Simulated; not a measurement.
# Pr2Cr2O8, a composed functional: a self-consistent calculation at fixed positions

Program: an electronic-structure code (development build), plane waves with its own PAW datasets. The cell matches entry 1008133 of the Crystallography Open Database, at 0.981 times its volume per atom.

## Input

Lengths are in Å, energies in eV and positions fractional. Keys for the starting density, mixing and convergence are left out.

```yaml
crystal:
  lattice:
    - [-3.64885399, 3.64885399, 3.19374093]
    - [3.64885399, -3.64885399, 3.19374093]
    - [3.64885399, 3.64885399, -3.19374093]
  atoms:
    - { symbol: Pr, position: [0.0, 0.0, 0.0] }
    - { symbol: Pr, position: [0.75, 0.25, 0.5] }
    - { symbol: Cr, position: [0.5, 0.5, 0.0] }
    - { symbol: Cr, position: [0.25, 0.75, 0.5] }
    - { symbol: O, position: [0.514, 0.332, 0.182] }
    - { symbol: O, position: [0.082, 0.4, 0.318] }
    - { symbol: O, position: [0.15, 0.332, 0.818] }
    - { symbol: O, position: [0.082, 0.764, 0.682] }
    - { symbol: O, position: [0.236, 0.918, 0.318] }
    - { symbol: O, position: [0.668, 0.486, 0.818] }
    - { symbol: O, position: [0.6, 0.918, 0.682] }
    - { symbol: O, position: [0.668, 0.85, 0.182] }
kpoints:
  mp_grid: { grid: [4, 4, 4], shift: [0.0, 0.0, 0.0] }
magnetization:
  spin_polarized: false
scf:
  occupations: { method: fermi_dirac }
  lower_state_search: "off"
hamiltonian:
  pseudopotentials: { kind: paw }
  xc: { exchange: slater, correlation: lda }
basis:
  ecutwfc: 420
```

## Result

- Free energy: -24602.6246 eV per cell, -2050.2187 eV per atom (its zero depends on the PAW datasets)
- Energy extrapolated to zero smearing: -24602.1768 eV per cell
- Valence electrons: 102
- k-points at the start of the run: 13
- Spin: not polarised

Electrons near each atom are the smooth valence density's integral over a sphere (radii in Å: Pr 1.40, Cr 1.40, O 0.95). The spheres may overlap, only waves up to 11 Å⁻¹ are summed, and the values aren't ionic charges.

| Atom | Electrons |
|---|---|
| Pr 1 | 10.41 |
| Pr 2 | 10.41 |
| Cr 3 | 16.02 |
| Cr 4 | 16.02 |
| O 5 | 5.67 |
| O 6 | 5.67 |
| O 7 | 5.67 |
| O 8 | 5.67 |
| O 9 | 5.67 |
| O 10 | 5.67 |
| O 11 | 5.67 |
| O 12 | 5.67 |

Long-wave Fourier components of the smooth valence density, as its integral over the cell times exp(-iG·r), in electrons:

| h k l | d, Å | Re | Im |
|---|---|---|---|
| 0 1 0 | 4.806 | -4.64 | 4.64 |
| 0 1 -1 | 4.806 | -4.64 | -4.64 |
| 1 0 0 | 4.806 | -4.64 | -4.64 |
| 1 0 -1 | 4.806 | -4.64 | 4.64 |
| 1 -1 -1 | 3.649 | 41.4 | 0.00 |
| 1 -1 1 | 3.649 | 41.4 | 0.00 |
| 1 -2 0 | 2.906 | -10.8 | 10.8 |
| 0 1 1 | 2.906 | -10.8 | -10.8 |
| 1 0 1 | 2.906 | -10.8 | 10.8 |
| 1 0 -2 | 2.906 | -10.8 | -10.8 |
| 1 -2 1 | 2.906 | -10.8 | -10.8 |
| 2 -1 0 | 2.906 | -10.8 | 10.8 |
| 2 -1 -1 | 2.906 | -10.8 | -10.8 |
| 0 1 -2 | 2.906 | -10.8 | 10.8 |

This state isn't known to be the ground state.
